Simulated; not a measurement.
# F6K3Be, r2SCAN: a self-consistent calculation at fixed positions

Program: an electronic-structure code (development build), plane waves with its own PAW datasets. The cell is a crystal's, with a point defect. It was generated, and needn't be a real material.

## Input

Lengths are in Å, energies in eV and positions fractional. Keys for the starting density, mixing and convergence are left out.

```yaml
crystal:
  lattice:
    - [-0.063071, 4.158689, 4.240931]
    - [4.262443, -0.079763, 4.257623]
    - [4.246878, 4.159816, -0.064198]
  atoms:
    - { symbol: F, position: [0.781877, 0.223185, 0.216544] }
    - { symbol: F, position: [0.214768, 0.789419, 0.217478] }
    - { symbol: F, position: [0.218884, 0.781152, 0.782939] }
    - { symbol: F, position: [0.780729, 0.22482, 0.775893] }
    - { symbol: F, position: [0.224238, 0.222952, 0.776173] }
    - { symbol: F, position: [0.794031, 0.777507, 0.21982] }
    - { symbol: K, position: [0.244925, 0.256909, 0.244115] }
    - { symbol: K, position: [0.745111, 0.753297, 0.754242] }
    - { symbol: K, position: [0.501896, 0.505926, 0.50078] }
    - { symbol: Be, position: [0.001297, 0.996618, 0.001004] }
kpoints:
  mp_grid: { grid: [4, 4, 4], shift: [0.5, 0.5, 0.5] }
magnetization:
  spin_polarized: false
scf:
  occupations: { method: fermi_dirac, width: 0.0509 }
  lower_state_search: "off"
hamiltonian:
  pseudopotentials: { kind: paw }
  xc: r2scan
basis:
  ecutwfc: 500
```

## Result

- Free energy: -9588.5616 eV per cell, -958.8562 eV per atom (its zero depends on the PAW datasets)
- Energy extrapolated to zero smearing: -9588.5053 eV per cell
- Valence electrons: 71
- k-points at the start of the run: 32
- Spin: not polarised

Electrons near each atom are the smooth valence density's integral over a sphere (radii in Å: F 0.96, K 1.40, Be 1.31). The spheres may overlap, only waves up to 11 Å⁻¹ are summed, and the values aren't ionic charges.

| Atom | Electrons |
|---|---|
| F 1 | 6.67 |
| F 2 | 6.68 |
| F 3 | 6.68 |
| F 4 | 6.68 |
| F 5 | 6.66 |
| F 6 | 6.68 |
| K 7 | 7.79 |
| K 8 | 7.79 |
| K 9 | 8.03 |
| Be 10 | 2.51 |

Long-wave Fourier components of the smooth valence density, as its integral over the cell times exp(-iG·r), in electrons:

| h k l | d, Å | Re | Im |
|---|---|---|---|
| 0 1 0 | 4.957 | 1.06 | 0.13 |
| 0 0 1 | 4.932 | 1.82 | 0.12 |
| 1 0 0 | 4.930 | 2.10 | -0.06 |
| 1 1 1 | 4.833 | 1.42 | 0.20 |
| 0 1 1 | 4.285 | 8.04 | 0.07 |
| 1 1 0 | 4.281 | 8.05 | -0.20 |
| 1 0 1 | 4.198 | 8.03 | -1.57 |
| 1 0 -1 | 3.046 | 6.42 | 0.92 |
| 1 -1 0 | 3.027 | 6.26 | -0.58 |
| 0 1 -1 | 3.026 | 6.07 | 0.12 |
| 1 2 1 | 3.011 | 6.08 | -0.55 |
| 1 1 2 | 2.971 | 6.00 | -0.55 |
| 2 1 1 | 2.969 | 6.30 | 0.84 |
| 1 -1 -1 | 2.596 | -5.11 | -0.24 |

This state isn't known to be the ground state.
